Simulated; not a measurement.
# Cu2Pd2O6, r2SCAN: a self-consistent calculation at fixed positions

Program: an electronic-structure code (development build), plane waves with its own PAW datasets. The cell is a known structure type with other elements put in, at an estimated volume. It was generated, and needn't be a real material.

## Input

Lengths are in Å, energies in eV and positions fractional. Keys for the starting density, mixing and convergence are left out.

```yaml
crystal:
  lattice:
    - [3.61073705, 0.0, 0.0]
    - [0.0, 5.95877547, 0.0]
    - [-0.63321627, 0.0, 5.63367499]
  atoms:
    - { symbol: Cu, position: [0.56076, 0.25, 0.32661] }
    - { symbol: Cu, position: [0.43924, 0.75, 0.67339] }
    - { symbol: Pd, position: [0.0, 0.0, 0.0] }
    - { symbol: Pd, position: [0.0, 0.5, 0.0] }
    - { symbol: O, position: [0.2979, 0.0407, 0.2873] }
    - { symbol: O, position: [0.7021, 0.5407, 0.7127] }
    - { symbol: O, position: [0.7021, 0.9593, 0.7127] }
    - { symbol: O, position: [0.2979, 0.4593, 0.2873] }
    - { symbol: O, position: [0.7088, 0.25, 0.0602] }
    - { symbol: O, position: [0.2912, 0.75, 0.9398] }
kpoints:
  mp_grid: { grid: [5, 3, 3], shift: [0.5, 0.5, 0.0] }
magnetization:
  spin_polarized: false
scf:
  occupations: { method: methfessel_paxton, width: 0.0129 }
  lower_state_search: "off"
hamiltonian:
  pseudopotentials: { kind: paw }
  xc: r2scan
basis:
  ecutwfc: 500
```

## Result

- Free energy: -30625.7566 eV per cell, -3062.5757 eV per atom (its zero depends on the PAW datasets)
- Energy extrapolated to zero smearing: -30625.7565 eV per cell
- Valence electrons: 110
- k-points at the start of the run: 16
- Spin: not polarised

Electrons near each atom are the smooth valence density's integral over a sphere (radii in Å: Cu 1.40, Pd 1.40, O 0.95). The spheres may overlap, only waves up to 11 Å⁻¹ are summed, and the values aren't ionic charges.

| Atom | Electrons |
|---|---|
| Cu 1 | 21.55 |
| Cu 2 | 21.55 |
| Pd 3 | 18.37 |
| Pd 4 | 18.37 |
| O 5 | 5.88 |
| O 6 | 5.88 |
| O 7 | 5.88 |
| O 8 | 5.88 |
| O 9 | 5.94 |
| O 10 | 5.94 |

Long-wave Fourier components of the smooth valence density, as its integral over the cell times exp(-iG·r), in electrons:

| h k l | d, Å | Re | Im |
|---|---|---|---|
| 0 0 1 | 5.634 | 20.4 | 0.00 |
| 0 1 1 | 4.094 | -37.1 | 0.00 |
| 0 1 -1 | 4.094 | 37.1 | 0.00 |
| 1 0 0 | 3.588 | -11.0 | 0.00 |
| 1 0 -1 | 3.192 | 39.8 | 0.00 |
| 1 1 0 | 3.074 | 14.9 | 0.00 |
| 1 -1 0 | 3.074 | -14.9 | 0.00 |
| 0 2 0 | 2.979 | 0.96 | 0.00 |
| 1 0 1 | 2.884 | 29.8 | 0.00 |
| 0 0 2 | 2.817 | -3.04 | 0.00 |
| 1 1 -1 | 2.814 | -21.2 | 0.00 |
| 1 -1 -1 | 2.814 | 21.2 | 0.00 |
| 0 2 1 | 2.634 | 22.1 | 0.00 |
| 0 2 -1 | 2.634 | 22.1 | 0.00 |

This state isn't known to be the ground state.
